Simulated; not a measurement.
# TbSi2Ag2, PBE: a self-consistent calculation at fixed positions

Program: an electronic-structure code (development build), plane waves with its own PAW datasets. The cell is strained, with displaced atoms. It was generated, and needn't be a real material.

## Input

Lengths are in Å, energies in eV and positions fractional. Keys for the starting density, mixing and convergence are left out.

```yaml
crystal:
  lattice:
    - [-0.056722, 4.172032, 0.082437]
    - [4.223502, -0.056722, 0.003935]
    - [2.078282, 1.950639, -5.184531]
  atoms:
    - { symbol: Tb, position: [0.002193, 0.013684, 0.98669], spin: 2.3 }
    - { symbol: Si, position: [0.367537, 0.391861, 0.21573], spin: 2.3 }
    - { symbol: Si, position: [0.601525, 0.60374, 0.790195], spin: 2.3 }
    - { symbol: Ag, position: [0.757062, 0.251695, 0.514496], spin: 2.3 }
    - { symbol: Ag, position: [0.263428, 0.74498, 0.510207], spin: 2.3 }
kpoints:
  mp_grid: { grid: [5, 5, 4], shift: [0.0, 0.0, 0.0] }
magnetization:
  spin_polarized: true
scf:
  occupations: { method: tetrahedron }
  lower_state_search: "off"
hamiltonian:
  pseudopotentials: { kind: paw }
  xc: pbe
basis:
  ecutwfc: 420
```

## Result

- Free energy: -26398.2491 eV per cell, -5279.6498 eV per atom (its zero depends on the PAW datasets)
- Valence electrons: 65
- Spin: collinear
- Total spin moment of the cell: about 5.8 μB

Electrons near each atom are the smooth valence density's integral over a sphere (radii in Å: Tb 1.40, Si 1.40, Ag 1.40). The spheres may overlap, only waves up to 11 Å⁻¹ are summed, and the values aren't ionic charges. The spin moments are the program's own, from other spheres that don't overlap.

| Atom | Electrons | Spin moment, μB |
|---|---|---|
| Tb 1 | 16.72 | 5.81 |
| Si 2 | 3.54 | -0.01 |
| Si 3 | 3.66 | -0.01 |
| Ag 4 | 18.29 | 0.00 |
| Ag 5 | 18.29 | 0.00 |

Long-wave Fourier components of the smooth valence density, as its integral over the cell times exp(-iG·r), in electrons:

| h k l | d, Å | Re | Im |
|---|---|---|---|
| 0 0 1 | 5.225 | -15.9 | 3.84 |
| 1 0 0 | 3.926 | 10.3 | -0.44 |
| 0 1 0 | 3.918 | 10.0 | -1.24 |
| 0 1 1 | 3.911 | 11.7 | -0.09 |
| 1 0 1 | 3.819 | 10.6 | 0.68 |
| 1 -1 0 | 3.007 | -11.5 | 2.92 |
| 1 1 1 | 2.927 | -11.3 | 3.28 |
| 1 0 -1 | 2.727 | 12.1 | -0.95 |
| 0 1 -1 | 2.690 | 11.1 | -1.74 |
| 0 1 2 | 2.683 | 9.94 | 1.00 |
| 1 -1 -1 | 2.638 | 33.3 | -0.04 |
| 1 0 2 | 2.621 | 10.7 | 1.56 |
| 0 0 2 | 2.612 | 31.1 | -1.73 |
| 1 1 0 | 2.587 | 32.6 | -2.20 |

This state isn't known to be the ground state. An open f shell has many self-consistent states, and a run often ends in a higher one.
